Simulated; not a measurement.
# Cs2MoCl6, PBE +U: a self-consistent calculation at fixed positions

Program: an electronic-structure code (development build), plane waves with its own PAW datasets. The cell is strained, with displaced atoms. It was generated, and needn't be a real material. It carries a charge of +1 e.

## Input

Lengths are in Å, energies in eV and positions fractional. Keys for the starting density, mixing and convergence are left out.

```yaml
crystal:
  lattice:
    - [-0.041882, 5.232799, 5.242244]
    - [5.169434, 0.036456, 5.163906]
    - [5.221077, 5.206104, -0.015187]
  atoms:
    - { symbol: Cs, position: [0.285539, 0.242109, 0.211309] }
    - { symbol: Cs, position: [0.768193, 0.772753, 0.708176] }
    - { symbol: Mo, position: [0.999147, 0.992116, 0.025181], spin: 2.0 }
    - { symbol: Cl, position: [0.209926, 0.77786, 0.218564] }
    - { symbol: Cl, position: [0.223363, 0.759833, 0.76113] }
    - { symbol: Cl, position: [0.738073, 0.263364, 0.771263] }
    - { symbol: Cl, position: [0.789576, 0.271674, 0.186067] }
    - { symbol: Cl, position: [0.198112, 0.190588, 0.801145] }
    - { symbol: Cl, position: [0.779652, 0.747222, 0.224273] }
kpoints:
  mp_grid: { grid: [3, 3, 3], shift: [0.0, 0.0, 0.0] }
magnetization:
  spin_polarized: true
scf:
  occupations: { method: tetrahedron }
hamiltonian:
  pseudopotentials: { kind: paw }
  xc: pbe
  hubbard:
    projectors: all-electron-ortho-atomic
    sites: [{ species: Mo, l: d, u_eff: 2.21 }]
    double_counting: amf
total_charge: 1
basis:
  ecutwfc: 420
```

## Result

- Free energy: -22790.1801 eV per cell, -2532.2422 eV per atom (its zero depends on the PAW datasets)
- Valence electrons: 73
- k-points at the start of the run: 14
- Spin: collinear
- Total spin moment of the cell: about 1.0 μB

Electrons near each atom are the smooth valence density's integral over a sphere (radii in Å: Cs 1.40, Mo 1.40, Cl 1.28). The spheres may overlap, only waves up to 11 Å⁻¹ are summed, and the values aren't ionic charges. The spin moments are the program's own, from other spheres that don't overlap.

| Atom | Electrons | Spin moment, μB |
|---|---|---|
| Cs 1 | 6.66 | 0.00 |
| Cs 2 | 6.66 | 0.00 |
| Mo 3 | 12.85 | 0.47 |
| Cl 4 | 6.35 | 0.04 |
| Cl 5 | 6.14 | 0.02 |
| Cl 6 | 6.15 | 0.01 |
| Cl 7 | 6.21 | 0.04 |
| Cl 8 | 6.39 | 0.03 |
| Cl 9 | 6.16 | 0.03 |

Eigenvalues of the Hubbard occupation matrices (spin up; spin down):

- Mo 3 4d: 0.35 0.36 0.46 0.48 0.98; 0.27 0.36 0.36 0.46 0.48

Long-wave Fourier components of the smooth valence density, as the integral over the cell of the density times exp(-iG·r), in electrons:

| h k l | d, Å | Re | Im |
|---|---|---|---|
| 1 0 0 | 6.072 | 17.4 | 0.68 |
| 0 0 1 | 6.030 | 18.8 | -1.36 |
| 1 1 1 | 6.007 | 15.6 | -0.23 |
| 0 1 0 | 5.951 | 14.9 | 0.86 |
| 0 1 1 | 5.216 | 10.2 | -4.20 |
| 1 1 0 | 5.210 | 11.5 | -0.62 |
| 1 0 1 | 5.201 | 10.6 | -3.51 |
| 1 0 -1 | 3.719 | 9.90 | -0.38 |
| 2 1 1 | 3.703 | 10.0 | -6.11 |
| 1 1 2 | 3.687 | 8.83 | -1.46 |
| 1 -1 0 | 3.679 | 8.74 | -5.59 |
| 0 1 -1 | 3.659 | 8.75 | -3.60 |
| 1 2 1 | 3.653 | 9.46 | -3.53 |
| 2 1 0 | 3.167 | 7.55 | -1.63 |

This state isn't known to be the ground state.
